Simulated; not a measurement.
# H4S4O6Mo2, PBE: a self-consistent calculation at fixed positions

Program: an electronic-structure code (development build), plane waves with its own PAW datasets. The cell is a known structure type with other elements put in, then strained and with its atoms displaced. It was generated, and needn't be a real material.

## Input

Lengths are in Å, energies in eV and positions fractional. Keys for the starting density, mixing and convergence are left out.

```yaml
crystal:
  lattice:
    - [9.174316, -0.167625, 0.102366]
    - [-0.070646, 3.867365, -0.059722]
    - [0.076669, -0.106133, 6.74551]
  atoms:
    - { symbol: H, position: [0.116448, 0.221066, 0.043943] }
    - { symbol: H, position: [0.383803, 0.791971, 0.541127] }
    - { symbol: H, position: [0.885555, 0.21365, 0.044862] }
    - { symbol: H, position: [0.620219, 0.78648, 0.545327] }
    - { symbol: S, position: [0.251127, 0.220328, 0.19203] }
    - { symbol: S, position: [0.25354, 0.767961, 0.691733] }
    - { symbol: S, position: [0.748477, 0.233737, 0.196861] }
    - { symbol: S, position: [0.745008, 0.759313, 0.696989] }
    - { symbol: O, position: [0.004017, 0.733499, 0.216421] }
    - { symbol: O, position: [0.49418, 0.264188, 0.719862] }
    - { symbol: O, position: [0.001733, 0.272708, 0.488641] }
    - { symbol: O, position: [0.498189, 0.733593, 0.987037] }
    - { symbol: O, position: [0.999573, 0.255516, 0.911964] }
    - { symbol: O, position: [0.500443, 0.750343, 0.416976] }
    - { symbol: Mo, position: [0.004541, 0.326668, 0.243208] }
    - { symbol: Mo, position: [0.501395, 0.678829, 0.746561] }
kpoints:
  mp_grid: { grid: [2, 5, 3], shift: [0.0, 0.0, 0.5] }
magnetization:
  spin_polarized: false
scf:
  occupations: { method: fermi_dirac }
  lower_state_search: "off"
hamiltonian:
  pseudopotentials: { kind: paw }
  xc: pbe
basis:
  ecutwfc: 420
```

## Result

- Free energy: -16974.9833 eV per cell, -1060.9365 eV per atom (its zero depends on the PAW datasets)
- Energy extrapolated to zero smearing: -16974.7013 eV per cell
- Valence electrons: 92
- k-points at the start of the run: 16
- Spin: not polarised

Electrons near each atom are the smooth valence density's integral over a sphere (radii in Å: H 0.66, S 1.32, O 0.95, Mo 1.40). The spheres may overlap, only waves up to 11 Å⁻¹ are summed, and the values aren't ionic charges.

| Atom | Electrons |
|---|---|
| H 1 | 0.72 |
| H 2 | 0.73 |
| H 3 | 0.72 |
| H 4 | 0.72 |
| S 5 | 5.19 |
| S 6 | 5.21 |
| S 7 | 5.14 |
| S 8 | 5.28 |
| O 9 | 5.96 |
| O 10 | 5.93 |
| O 11 | 5.71 |
| O 12 | 5.79 |
| O 13 | 5.46 |
| O 14 | 5.48 |
| Mo 15 | 14.83 |
| Mo 16 | 14.97 |

Long-wave Fourier components of the smooth valence density, as its integral over the cell times exp(-iG·r), in electrons:

| h k l | d, Å | Re | Im |
|---|---|---|---|
| 1 0 0 | 9.168 | -0.36 | -0.70 |
| 0 0 1 | 6.742 | 0.26 | 0.25 |
| 1 0 1 | 5.489 | 3.35 | -29.1 |
| 1 0 -1 | 5.376 | 4.13 | 28.9 |
| 2 0 0 | 4.584 | 36.2 | -0.78 |
| 0 1 0 | 3.864 | -8.53 | 0.22 |
| 2 0 1 | 3.830 | -0.68 | 0.36 |
| 2 0 -1 | 3.753 | 1.18 | -0.10 |
| 1 -1 0 | 3.607 | -0.39 | 27.4 |
| 1 1 0 | 3.516 | -1.11 | -27.6 |
| 0 1 -1 | 3.398 | 13.9 | -3.81 |
| 0 0 2 | 3.371 | -18.9 | -4.26 |
| 0 1 1 | 3.309 | -13.4 | -3.79 |
| 1 -1 1 | 3.231 | 0.54 | 8.33 |

This state isn't known to be the ground state.
